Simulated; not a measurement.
# Gd2S4, PBE with spin-orbit coupling: a self-consistent calculation at fixed positions

Program: an electronic-structure code (development build), plane waves with its own PAW datasets. The cell is strained, with displaced atoms. It was generated, and needn't be a real material.

## Input

Lengths are in Å, energies in eV and positions fractional. Keys for the starting density, mixing and convergence are left out.

```yaml
crystal:
  lattice:
    - [-0.021572, 3.864352, 3.853083]
    - [3.84256, -0.014588, 3.846099]
    - [3.822408, 3.837216, 0.005563]
  atoms:
    - { symbol: Gd, position: [0.959129, 0.01853, 0.993553], spin: 7, spin_axis: [-0.67048, -0.71299, -0.20518] }
    - { symbol: Gd, position: [0.235731, 0.27927, 0.253395], spin: 7, spin_axis: [-0.67048, -0.71299, -0.20518] }
    - { symbol: S, position: [0.646273, 0.609884, 0.625663] }
    - { symbol: S, position: [0.138282, 0.633762, 0.604411] }
    - { symbol: S, position: [0.573999, 0.66253, 0.155514] }
    - { symbol: S, position: [0.642188, 0.14938, 0.619859] }
kpoints:
  mp_grid: { grid: [4, 4, 4], shift: [0.5, 0.0, 0.5] }
magnetization:
  noncollinear: true
  spin_orbit: true
scf:
  occupations: { method: fermi_dirac }
hamiltonian:
  pseudopotentials: { kind: paw_fr }
  xc: pbe
basis:
  ecutwfc: 420
```

## Result

- Free energy: -22294.3914 eV per cell, -3715.7319 eV per atom (its zero depends on the PAW datasets)
- Energy extrapolated to zero smearing: -22294.2712 eV per cell
- Valence electrons: 60
- k-points at the start of the run: 64
- Spin: spinor wavefunctions
- Total spin moment of the cell: about (-10.4, -6.9, -7.4) μB

Electrons near each atom are the smooth valence density's integral over a sphere (radii in Å: Gd 1.40, S 1.32). The spheres may overlap, only waves up to 11 Å⁻¹ are summed, and the values aren't ionic charges. The spin moments are the program's own, under a smooth weight round each atom that overlaps its neighbours', so an atom can show some of a neighbour's spin and they needn't add up to the total.

| Atom | Electrons | Spin moment (x, y, z), μB |
|---|---|---|
| Gd 1 | 15.77 | -4.74, -3.17, -3.37 |
| Gd 2 | 15.77 | -4.75, -3.15, -3.36 |
| S 3 | 5.28 | 0.00, 0.00, 0.00 |
| S 4 | 5.27 | 0.01, 0.01, 0.01 |
| S 5 | 5.29 | 0.01, 0.01, 0.01 |
| S 6 | 5.28 | 0.00, 0.00, 0.00 |

Long-wave Fourier components of the smooth valence density, as its integral over the cell times exp(-iG·r), in electrons:

| h k l | d, Å | Re | Im |
|---|---|---|---|
| 1 0 0 | 4.466 | 8.20 | -4.76 |
| 0 1 0 | 4.455 | 5.32 | -8.97 |
| 1 1 1 | 4.433 | 8.26 | 11.0 |
| 0 0 1 | 4.425 | 6.34 | -8.07 |
| 1 0 1 | 3.858 | -2.06 | 2.82 |
| 1 1 0 | 3.847 | 1.52 | 2.79 |
| 0 1 1 | 3.843 | 2.77 | 1.30 |
| 1 -1 0 | 2.738 | 17.6 | 6.75 |
| 2 1 1 | 2.728 | 17.9 | 4.19 |
| 0 1 -1 | 2.720 | 18.7 | -2.66 |
| 1 0 -1 | 2.719 | 18.9 | 1.91 |
| 1 2 1 | 2.718 | 18.5 | -2.34 |
| 1 1 2 | 2.708 | 18.6 | 1.37 |
| 2 0 1 | 2.334 | 8.69 | 13.5 |

This state isn't known to be the ground state.
